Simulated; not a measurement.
# O4CaGeLi2, r2SCAN0: a self-consistent calculation at fixed positions

Program: an electronic-structure code (development build), plane waves with its own PAW datasets. The cell matches entry 1529969 of the Crystallography Open Database, at 0.983 times its volume per atom.

## Input

Lengths are in Å, energies in eV and positions fractional. Keys for the starting density, mixing and convergence are left out.

```yaml
crystal:
  lattice:
    - [-2.555749, 2.555749, 3.278577]
    - [2.555749, -2.555749, 3.278577]
    - [2.555749, 2.555749, -3.278577]
  atoms:
    - { symbol: O, position: [0.348, 0.348, 0.398] }
    - { symbol: O, position: [0.652, 0.05, 0.0] }
    - { symbol: O, position: [0.95, 0.95, 0.602] }
    - { symbol: O, position: [0.05, 0.652, 0.0] }
    - { symbol: Ca, position: [0.5, 0.5, 0.0] }
    - { symbol: Ge, position: [0.0, 0.0, 0.0] }
    - { symbol: Li, position: [0.75, 0.25, 0.5] }
    - { symbol: Li, position: [0.25, 0.75, 0.5] }
kpoints:
  mp_grid: { grid: [3, 3, 3], shift: [0, 0, 0] }
magnetization:
  spin_polarized: false
scf:
  occupations: { method: fermi_dirac }
hamiltonian:
  pseudopotentials: { kind: paw }
  xc: r2scan0
basis:
  ecutwfc: 500
```

## Result

The hybrid ran on the mesh above. Its free energy and density were then corrected to a 5×5×5 mesh, by adding the change that an r2SCAN run showed between the two meshes.

- Free energy: -8815.6533 eV per cell, -1101.9567 eV per atom (its zero depends on the PAW datasets)
- Valence electrons: 54
- k-points at the start of the run: 6
- Spin: not polarised

Electrons near each atom are the smooth valence density's integral over a sphere (radii in Å: O 0.95, Ca 1.40, Ge 1.40, Li 1.40). The spheres may overlap, only waves up to 11 Å⁻¹ are summed, and the values aren't ionic charges.

| Atom | Electrons |
|---|---|
| O 1 | 5.84 |
| O 2 | 5.84 |
| O 3 | 5.84 |
| O 4 | 5.84 |
| Ca 5 | 8.49 |
| Ge 6 | 15.30 |
| Li 7 | 3.81 |
| Li 8 | 3.81 |

Long-wave Fourier components of the smooth valence density, as its integral over the cell times exp(-iG·r), in electrons:

| h k l | d, Å | Re | Im |
|---|---|---|---|
| 0 1 0 | 4.031 | 7.91 | 0.00 |
| 0 1 -1 | 4.031 | 7.91 | 0.00 |
| 1 0 0 | 4.031 | 7.91 | 0.00 |
| 1 0 -1 | 4.031 | 7.91 | 0.00 |
| 0 0 1 | 3.614 | 14.7 | 0.00 |
| 1 -1 0 | 3.614 | 14.7 | 0.00 |
| 1 1 -1 | 3.279 | 6.16 | 0.00 |
| 1 -1 1 | 2.556 | 3.91 | 0.00 |
| 1 -1 -1 | 2.556 | 3.91 | 0.00 |
| 0 2 -1 | 2.428 | 16.0 | -13.4 |
| 1 1 0 | 2.428 | 16.0 | 13.4 |
| 1 1 -2 | 2.428 | 16.0 | 13.4 |
| 2 0 -1 | 2.428 | 16.0 | -13.4 |
| 0 1 1 | 2.159 | 1.73 | 6.25 |

This state isn't known to be the ground state.
